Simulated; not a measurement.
# Rb2H2, a composed functional: a self-consistent calculation at fixed positions

Program: an electronic-structure code (development build), plane waves with its own PAW datasets. The cell is strained, with displaced atoms. It was generated, and needn't be a real material.

## Input

Lengths are in Å, energies in eV and positions fractional. Keys for the starting density, mixing and convergence are left out.

```yaml
crystal:
  lattice:
    - [-3.009707, 0.017267, 3.019687]
    - [2.982682, -0.00619, 2.992662]
    - [-0.023457, 5.930313, 0.011077]
  atoms:
    - { symbol: Rb, position: [0.97696, 0.99802, 0.977525] }
    - { symbol: Rb, position: [0.475894, 0.467033, 0.506191] }
    - { symbol: H, position: [0.985961, 0.023686, 0.488308] }
    - { symbol: H, position: [0.551296, 0.509263, 0.012039] }
kpoints:
  mp_grid: { grid: [4, 4, 3], shift: [0.5, 0.5, 0.5] }
magnetization:
  spin_polarized: false
scf:
  occupations: { method: fermi_dirac }
  lower_state_search: "off"
hamiltonian:
  pseudopotentials: { kind: paw }
  xc: { exchange: { slater: 0.84, rpbe: 0.16 }, correlation: pbe }
basis:
  ecutwfc: 420
```

## Result

- Free energy: -6334.4624 eV per cell, -1583.6156 eV per atom (its zero depends on the PAW datasets)
- Energy extrapolated to zero smearing: -6334.4624 eV per cell
- Valence electrons: 20
- k-points at the start of the run: 24
- Spin: not polarised

Electrons near each atom are the smooth valence density's integral over a sphere (radii in Å: Rb 1.40, H 0.66). The spheres may overlap, only waves up to 11 Å⁻¹ are summed, and the values aren't ionic charges.

| Atom | Electrons |
|---|---|
| Rb 1 | 7.45 |
| Rb 2 | 7.45 |
| H 3 | 0.55 |
| H 4 | 0.55 |

Long-wave Fourier components of the smooth valence density, as its integral over the cell times exp(-iG·r), in electrons:

| h k l | d, Å | Re | Im |
|---|---|---|---|
| 0 0 1 | 5.930 | -0.07 | 1.09 |
| 1 0 0 | 4.263 | 0.06 | 0.37 |
| 0 1 0 | 4.225 | 0.11 | -1.21 |
| 1 0 1 | 3.475 | 7.90 | 2.13 |
| 1 0 -1 | 3.448 | 7.92 | 1.14 |
| 0 1 -1 | 3.446 | 7.81 | 0.74 |
| 0 1 1 | 3.436 | 7.84 | 1.73 |
| 1 1 0 | 3.006 | 9.59 | 1.78 |
| 1 -1 0 | 2.996 | 9.83 | 0.30 |
| 0 0 2 | 2.965 | 9.60 | 0.82 |
| 1 1 1 | 2.685 | -0.04 | -0.35 |
| 1 -1 1 | 2.683 | -0.12 | 0.89 |
| 1 1 -1 | 2.677 | 0.25 | -1.46 |
| 1 -1 -1 | 2.666 | 0.00 | -0.24 |

This state isn't known to be the ground state.
